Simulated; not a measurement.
# S4Ir4, PBE0: a self-consistent calculation at fixed positions

Program: an electronic-structure code (development build), plane waves with its own PAW datasets. The cell is a known structure type with other elements put in, at an estimated volume. It was generated, and needn't be a real material.

## Input

Lengths are in Å, energies in eV and positions fractional. Keys for the starting density, mixing and convergence are left out.

```yaml
crystal:
  lattice:
    - [10.100958, 0.0, 0.0]
    - [0.0, 3.513796, 0.0]
    - [0.0, 0.0, 4.143118]
  atoms:
    - { symbol: S, position: [0.8495, 0.25, 0.5023] }
    - { symbol: S, position: [0.6505, 0.75, 0.0023] }
    - { symbol: S, position: [0.3495, 0.25, 0.9977] }
    - { symbol: S, position: [0.1505, 0.75, 0.4977] }
    - { symbol: Ir, position: [0.1221, 0.25, 0.1277] }
    - { symbol: Ir, position: [0.3779, 0.75, 0.6277] }
    - { symbol: Ir, position: [0.6221, 0.25, 0.3723] }
    - { symbol: Ir, position: [0.8779, 0.75, 0.8723] }
kpoints:
  mp_grid: { grid: [1, 4, 3], shift: [0, 0, 0] }
magnetization:
  spin_polarized: false
scf:
  occupations: { method: fermi_dirac }
hamiltonian:
  pseudopotentials: { kind: paw }
  xc: pbe0
basis:
  ecutwfc: 420
```

## Result

The hybrid ran on the mesh above. Its free energy and density were then corrected to a 2×5×4 mesh, by adding the change that a PBE run showed between the two meshes.

- Free energy: -51343.9978 eV per cell, -6417.9997 eV per atom (its zero depends on the PAW datasets)
- Valence electrons: 92
- k-points at the start of the run: 6
- Spin: not polarised

Electrons near each atom are the smooth valence density's integral over a sphere (radii in Å: S 1.32, Ir 1.40). The spheres may overlap, only waves up to 11 Å⁻¹ are summed, and the values aren't ionic charges.

| Atom | Electrons |
|---|---|
| S 1 | 5.45 |
| S 2 | 5.45 |
| S 3 | 5.45 |
| S 4 | 5.45 |
| Ir 5 | 15.89 |
| Ir 6 | 15.89 |
| Ir 7 | 15.89 |
| Ir 8 | 15.89 |

Long-wave Fourier components of the smooth valence density, as its integral over the cell times exp(-iG·r), in electrons:

| h k l | d, Å | Re | Im |
|---|---|---|---|
| 2 0 0 | 5.051 | -3.57 | 0.00 |
| 1 0 1 | 3.833 | 15.7 | 0.00 |
| 1 0 -1 | 3.833 | 15.7 | 0.00 |
| 2 0 1 | 3.203 | -30.7 | 0.00 |
| 2 0 -1 | 3.203 | 30.7 | 0.00 |
| 2 1 0 | 2.884 | -29.3 | 0.00 |
| 2 -1 0 | 2.884 | 29.3 | 0.00 |
| 0 1 1 | 2.680 | -25.4 | 0.00 |
| 0 1 -1 | 2.680 | 25.4 | 0.00 |
| 3 0 1 | 2.613 | -8.50 | 0.00 |
| 3 0 -1 | 2.613 | -8.50 | 0.00 |
| 1 1 1 | 2.590 | -22.3 | 0.00 |
| 1 1 -1 | 2.590 | -22.3 | 0.00 |
| 1 -1 1 | 2.590 | 22.3 | 0.00 |

This state isn't known to be the ground state.
